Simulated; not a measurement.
# OTb2H, a composed functional: a self-consistent calculation at fixed positions

Program: an electronic-structure code (development build), plane waves with its own PAW datasets. The cell is a known structure type with other elements put in, at an estimated volume. It was generated, and needn't be a real material.

## Input

Lengths are in Å, energies in eV and positions fractional. Keys for the starting density, mixing and convergence are left out.

```yaml
crystal:
  lattice:
    - [3.68876203, 0.0, 0.0]
    - [-1.84438051, 3.1945631, 0.0]
    - [0.0, -2.12970541, 6.25880071]
  atoms:
    - { symbol: O, position: [0.5, 0.0, 0.5] }
    - { symbol: Tb, position: [0.24004, 0.48008, 0.72012] }
    - { symbol: Tb, position: [0.75996, 0.51992, 0.27988] }
    - { symbol: H, position: [0.0, 0.0, 0.0] }
kpoints:
  mp_grid: { grid: [6, 6, 3], shift: [0.0, 0.5, 0.0] }
magnetization:
  spin_polarized: false
scf:
  occupations: { method: methfessel_paxton, width: 0.0332 }
  lower_state_search: "off"
hamiltonian:
  pseudopotentials: { kind: paw }
  xc: { exchange: b88, correlation: lyp }
basis:
  ecutwfc: 420
```

## Result

- Free energy: -20509.7487 eV per cell, -5127.4372 eV per atom (its zero depends on the PAW datasets)
- Energy extrapolated to zero smearing: -20509.7482 eV per cell
- Valence electrons: 45
- k-points at the start of the run: 33
- Spin: not polarised

Electrons near each atom are the smooth valence density's integral over a sphere (radii in Å: O 0.95, Tb 1.40, H 0.66). The spheres may overlap, only waves up to 11 Å⁻¹ are summed, and the values aren't ionic charges.

| Atom | Electrons |
|---|---|
| O 1 | 5.61 |
| Tb 2 | 16.90 |
| Tb 3 | 16.90 |
| H 4 | 0.61 |

Long-wave Fourier components of the smooth valence density, as its integral over the cell times exp(-iG·r), in electrons:

| h k l | d, Å | Re | Im |
|---|---|---|---|
| 0 0 1 | 6.259 | -10.9 | 0.00 |
| 1 0 0 | 3.149 | -2.32 | 0.00 |
| 0 1 -1 | 3.149 | -2.32 | 0.00 |
| 1 -1 0 | 3.149 | -2.32 | 0.00 |
| 0 0 2 | 3.129 | -17.1 | 0.00 |
| 0 1 0 | 3.024 | -18.0 | 0.00 |
| 1 0 -1 | 3.024 | -18.0 | 0.00 |
| 1 -1 1 | 3.024 | -18.0 | 0.00 |
| 0 1 -2 | 2.641 | 25.2 | 0.00 |
| 1 0 1 | 2.641 | 25.2 | 0.00 |
| 1 -1 -1 | 2.641 | 25.2 | 0.00 |
| 0 1 1 | 2.433 | 2.79 | 0.00 |
| 1 0 -2 | 2.433 | 2.79 | 0.00 |
| 1 -1 2 | 2.433 | 2.79 | 0.00 |

This state isn't known to be the ground state.
